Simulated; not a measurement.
# AuF5Pd, r2SCAN: a self-consistent calculation at fixed positions

Program: an electronic-structure code (development build), plane waves with its own PAW datasets. The cell is a known structure type with other elements put in, at an estimated volume. It was generated, and needn't be a real material.

## Input

Lengths are in Å, energies in eV and positions fractional. Keys for the starting density, mixing and convergence are left out.

```yaml
crystal:
  lattice:
    - [5.506629, 0.0, 0.0]
    - [0.031979, 4.952485, 0.0]
    - [-0.562201, -1.111332, 3.470629]
  atoms:
    - { symbol: Au, position: [0.0, 0.0, 0.0] }
    - { symbol: F, position: [0.1389, 0.2717, 0.8031] }
    - { symbol: F, position: [0.8611, 0.7283, 0.1969] }
    - { symbol: F, position: [0.5, 0.5, 0.5] }
    - { symbol: F, position: [0.686, 0.1416, 0.8871] }
    - { symbol: F, position: [0.314, 0.8584, 0.1129] }
    - { symbol: Pd, position: [0.5, 0.5, 0.0] }
kpoints:
  mp_grid: { grid: [4, 4, 5], shift: [0.5, 0.0, 0.0] }
magnetization:
  spin_polarized: false
scf:
  occupations: { method: fermi_dirac }
  lower_state_search: "off"
hamiltonian:
  pseudopotentials: { kind: paw }
  xc: r2scan
basis:
  ecutwfc: 500
```

## Result

- Free energy: -24191.3245 eV per cell, -3455.9035 eV per atom (its zero depends on the PAW datasets)
- Energy extrapolated to zero smearing: -24191.2815 eV per cell
- Valence electrons: 72
- k-points at the start of the run: 40
- Spin: not polarised

Electrons near each atom are the smooth valence density's integral over a sphere (radii in Å: Au 1.40, F 0.96, Pd 1.40). The spheres may overlap, only waves up to 11 Å⁻¹ are summed, and the values aren't ionic charges.

| Atom | Electrons |
|---|---|
| Au 1 | 18.40 |
| F 2 | 6.74 |
| F 3 | 6.74 |
| F 4 | 6.88 |
| F 5 | 6.79 |
| F 6 | 6.79 |
| Pd 7 | 17.82 |

Long-wave Fourier components of the smooth valence density, as its integral over the cell times exp(-iG·r), in electrons:

| h k l | d, Å | Re | Im |
|---|---|---|---|
| 1 0 0 | 5.437 | -2.63 | 0.00 |
| 0 1 0 | 4.717 | 0.41 | 0.00 |
| 1 -1 0 | 3.639 | 28.8 | 0.00 |
| 1 1 0 | 3.491 | 27.0 | 0.00 |
| 0 0 1 | 3.471 | 32.3 | 0.00 |
| 0 1 -1 | 3.320 | -5.66 | 0.00 |
| 1 0 -1 | 3.161 | 3.28 | 0.00 |
| 1 1 -1 | 3.000 | 19.2 | 0.00 |
| 1 0 1 | 2.736 | 5.45 | 0.00 |
| 2 0 0 | 2.719 | 17.5 | 0.00 |
| 1 -1 1 | 2.692 | 1.75 | 0.00 |
| 0 1 1 | 2.460 | 22.4 | 0.00 |
| 2 -1 0 | 2.400 | 5.78 | 0.00 |
| 1 -1 -1 | 2.363 | 16.9 | 0.00 |

This state isn't known to be the ground state.
